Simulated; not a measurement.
# BrYb2O2, r2SCAN: a self-consistent calculation at fixed positions

Program: an electronic-structure code (development build), plane waves with its own PAW datasets. The cell is a crystal's, with a point defect. It was generated, and needn't be a real material.

## Input

Lengths are in Å, energies in eV and positions fractional. Keys for the starting density, mixing and convergence are left out.

```yaml
crystal:
  lattice:
    - [3.791299, -0.030189, -0.045058]
    - [-0.030189, 3.804448, 0.004429]
    - [-0.098922, 0.009724, 8.360897]
  atoms:
    - { symbol: Br, position: [0.99628, 0.468317, 0.676676] }
    - { symbol: Yb, position: [0.016218, 0.502952, 0.13399] }
    - { symbol: Yb, position: [0.469355, 0.014079, 0.869578] }
    - { symbol: O, position: [0.993682, 0.989837, 0.003408] }
    - { symbol: O, position: [0.513212, 0.519704, 0.9955] }
kpoints:
  mp_grid: { grid: [5, 5, 2], shift: [0.0, 0.5, 0.0] }
magnetization:
  spin_polarized: false
scf:
  occupations: { method: fermi_dirac, width: 0.1203 }
  lower_state_search: standard
hamiltonian:
  pseudopotentials: { kind: paw }
  xc: r2scan
basis:
  ecutwfc: 500
```

## Result

- Free energy: -31550.5080 eV per cell, -6310.1016 eV per atom (its zero depends on the PAW datasets)
- Energy extrapolated to zero smearing: -31550.2808 eV per cell
- Valence electrons: 67
- k-points at the start of the run: 26
- Spin: not polarised

Electrons near each atom are the smooth valence density's integral over a sphere (radii in Å: Br 1.40, Yb 1.40, O 0.95). The spheres may overlap, only waves up to 11 Å⁻¹ are summed, and the values aren't ionic charges.

| Atom | Electrons |
|---|---|
| Br 1 | 6.14 |
| Yb 2 | 22.27 |
| Yb 3 | 22.24 |
| O 4 | 5.81 |
| O 5 | 5.80 |

Long-wave Fourier components of the smooth valence density, as its integral over the cell times exp(-iG·r), in electrons:

| h k l | d, Å | Re | Im |
|---|---|---|---|
| 0 0 1 | 8.359 | 39.3 | 5.51 |
| 0 0 2 | 4.180 | 4.78 | -3.69 |
| 0 1 0 | 3.804 | -4.14 | -1.17 |
| 1 0 0 | 3.790 | 4.42 | -4.69 |
| 1 0 -1 | 3.483 | -2.80 | 19.9 |
| 0 1 1 | 3.465 | 3.90 | 23.1 |
| 0 1 -1 | 3.460 | -0.19 | -22.2 |
| 1 0 1 | 3.421 | -0.65 | -25.7 |
| 1 0 -2 | 2.841 | -3.79 | 34.8 |
| 0 1 2 | 2.816 | 3.58 | 34.2 |
| 0 1 -2 | 2.810 | 1.03 | -31.8 |
| 0 0 3 | 2.786 | -14.2 | 0.32 |
| 1 0 2 | 2.775 | -0.83 | -32.4 |
| 1 -1 0 | 2.707 | -23.9 | -2.49 |

This state isn't known to be the ground state.
